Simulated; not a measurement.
# BiAgCs2Br6, PBE: a self-consistent calculation at fixed positions

Program: an electronic-structure code (development build), plane waves with its own PAW datasets. The cell is strained, with displaced atoms. It was generated, and needn't be a real material.

## Input

Lengths are in Å, energies in eV and positions fractional. Keys for the starting density, mixing and convergence are left out.

```yaml
crystal:
  lattice:
    - [0.080714, 5.724627, 5.58059]
    - [5.716676, -0.013183, 5.674487]
    - [5.580775, 5.682624, 0.122718]
  atoms:
    - { symbol: Bi, position: [0.97352, 0.040455, 0.982395] }
    - { symbol: Ag, position: [0.472452, 0.512841, 0.532615] }
    - { symbol: Cs, position: [0.214086, 0.305195, 0.298143] }
    - { symbol: Cs, position: [0.771713, 0.777946, 0.75956] }
    - { symbol: Br, position: [0.267571, 0.731175, 0.222238] }
    - { symbol: Br, position: [0.242331, 0.786399, 0.703048] }
    - { symbol: Br, position: [0.773295, 0.281985, 0.711402] }
    - { symbol: Br, position: [0.792209, 0.264317, 0.179788] }
    - { symbol: Br, position: [0.263189, 0.22118, 0.749453] }
    - { symbol: Br, position: [0.75847, 0.756711, 0.260384] }
kpoints:
  mp_grid: { grid: [3, 3, 3], shift: [0.5, 0.5, 0.0] }
magnetization:
  spin_polarized: false
scf:
  occupations: { method: gaussian, width: 0.039 }
  lower_state_search: "off"
hamiltonian:
  pseudopotentials: { kind: paw }
  xc: pbe
basis:
  ecutwfc: 420
```

## Result

- Free energy: -48037.5217 eV per cell, -4803.7522 eV per atom (its zero depends on the PAW datasets)
- Energy extrapolated to zero smearing: -48037.5217 eV per cell
- Valence electrons: 94
- k-points at the start of the run: 14
- Spin: not polarised

Electrons near each atom are the smooth valence density's integral over a sphere (radii in Å: Bi 1.40, Ag 1.40, Cs 1.40, Br 1.40). The spheres may overlap, only waves up to 11 Å⁻¹ are summed, and the values aren't ionic charges.

| Atom | Electrons |
|---|---|
| Bi 1 | 12.84 |
| Ag 2 | 17.91 |
| Cs 3 | 6.70 |
| Cs 4 | 6.68 |
| Br 5 | 6.07 |
| Br 6 | 6.14 |
| Br 7 | 6.13 |
| Br 8 | 6.23 |
| Br 9 | 6.14 |
| Br 10 | 6.09 |

Long-wave Fourier components of the smooth valence density, as its integral over the cell times exp(-iG·r), in electrons:

| h k l | d, Å | Re | Im |
|---|---|---|---|
| 0 1 0 | 6.592 | -5.81 | -1.20 |
| 1 1 1 | 6.572 | -1.07 | 2.17 |
| 1 0 0 | 6.443 | -0.23 | -1.20 |
| 0 0 1 | 6.380 | -5.95 | 5.37 |
| 1 0 1 | 5.710 | 26.4 | 5.36 |
| 0 1 1 | 5.605 | 27.7 | -1.12 |
| 1 1 0 | 5.563 | 26.5 | -1.56 |
| 1 2 1 | 4.027 | 22.9 | -10.7 |
| 1 -1 0 | 4.020 | 23.7 | 9.72 |
| 2 1 1 | 3.995 | 24.7 | 1.16 |
| 1 1 2 | 3.980 | 24.1 | -14.8 |
| 0 1 -1 | 3.974 | 23.8 | -5.49 |
| 1 0 -1 | 3.874 | 24.0 | 9.18 |
| 1 -1 1 | 3.446 | -2.07 | 4.47 |

This state isn't known to be the ground state.
